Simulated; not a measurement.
# Mg2Si2Pr, PBE: a self-consistent calculation at fixed positions

Program: an electronic-structure code (development build), plane waves with its own PAW datasets. The cell is a known structure type with other elements put in, at an estimated volume. It was generated, and needn't be a real material.

## Input

Lengths are in Å, energies in eV and positions fractional. Keys for the starting density, mixing and convergence are left out.

```yaml
crystal:
  lattice:
    - [4.310296, 0.0, 0.0]
    - [0.0, 4.310296, 0.0]
    - [0.0, 0.0, 5.84679]
  atoms:
    - { symbol: Mg, position: [0.0, 0.5, 0.5] }
    - { symbol: Mg, position: [0.5, 0.0, 0.5] }
    - { symbol: Si, position: [0.5, 0.5, 0.24] }
    - { symbol: Si, position: [0.5, 0.5, 0.76] }
    - { symbol: Pr, position: [0.0, 0.0, 0.0] }
kpoints:
  mp_grid: { grid: [4, 4, 3], shift: [0.5, 0.5, 0.0] }
magnetization:
  spin_polarized: false
scf:
  occupations: { method: fermi_dirac }
  lower_state_search: "off"
hamiltonian:
  pseudopotentials: { kind: paw }
  xc: pbe
basis:
  ecutwfc: 420
```

## Result

- Free energy: -12054.8481 eV per cell, -2410.9696 eV per atom (its zero depends on the PAW datasets)
- Energy extrapolated to zero smearing: -12054.5958 eV per cell
- Valence electrons: 41
- k-points at the start of the run: 6
- Spin: not polarised

Electrons near each atom are the smooth valence density's integral over a sphere (radii in Å: Mg 1.40, Si 1.40, Pr 1.40). The spheres may overlap, only waves up to 11 Å⁻¹ are summed, and the values aren't ionic charges.

| Atom | Electrons |
|---|---|
| Mg 1 | 9.15 |
| Mg 2 | 9.15 |
| Si 3 | 3.27 |
| Si 4 | 3.27 |
| Pr 5 | 10.33 |

Long-wave Fourier components of the smooth valence density, as its integral over the cell times exp(-iG·r), in electrons:

| h k l | d, Å | Re | Im |
|---|---|---|---|
| 0 0 1 | 5.847 | -7.32 | 0.00 |
| 0 1 0 | 4.310 | 3.82 | 0.00 |
| 1 0 0 | 4.310 | 3.82 | 0.00 |
| 0 1 1 | 3.469 | 6.52 | 0.00 |
| 0 1 -1 | 3.469 | 6.52 | 0.00 |
| 1 0 1 | 3.469 | 6.52 | 0.00 |
| 1 0 -1 | 3.469 | 6.52 | 0.00 |
| 1 1 0 | 3.048 | -6.42 | 0.00 |
| 1 -1 0 | 3.048 | -6.42 | 0.00 |
| 0 0 2 | 2.923 | 17.3 | 0.00 |
| 1 1 1 | 2.703 | 18.3 | 0.00 |
| 1 1 -1 | 2.703 | 18.3 | 0.00 |
| 1 -1 1 | 2.703 | 18.3 | 0.00 |
| 1 -1 -1 | 2.703 | 18.3 | 0.00 |

This state isn't known to be the ground state.
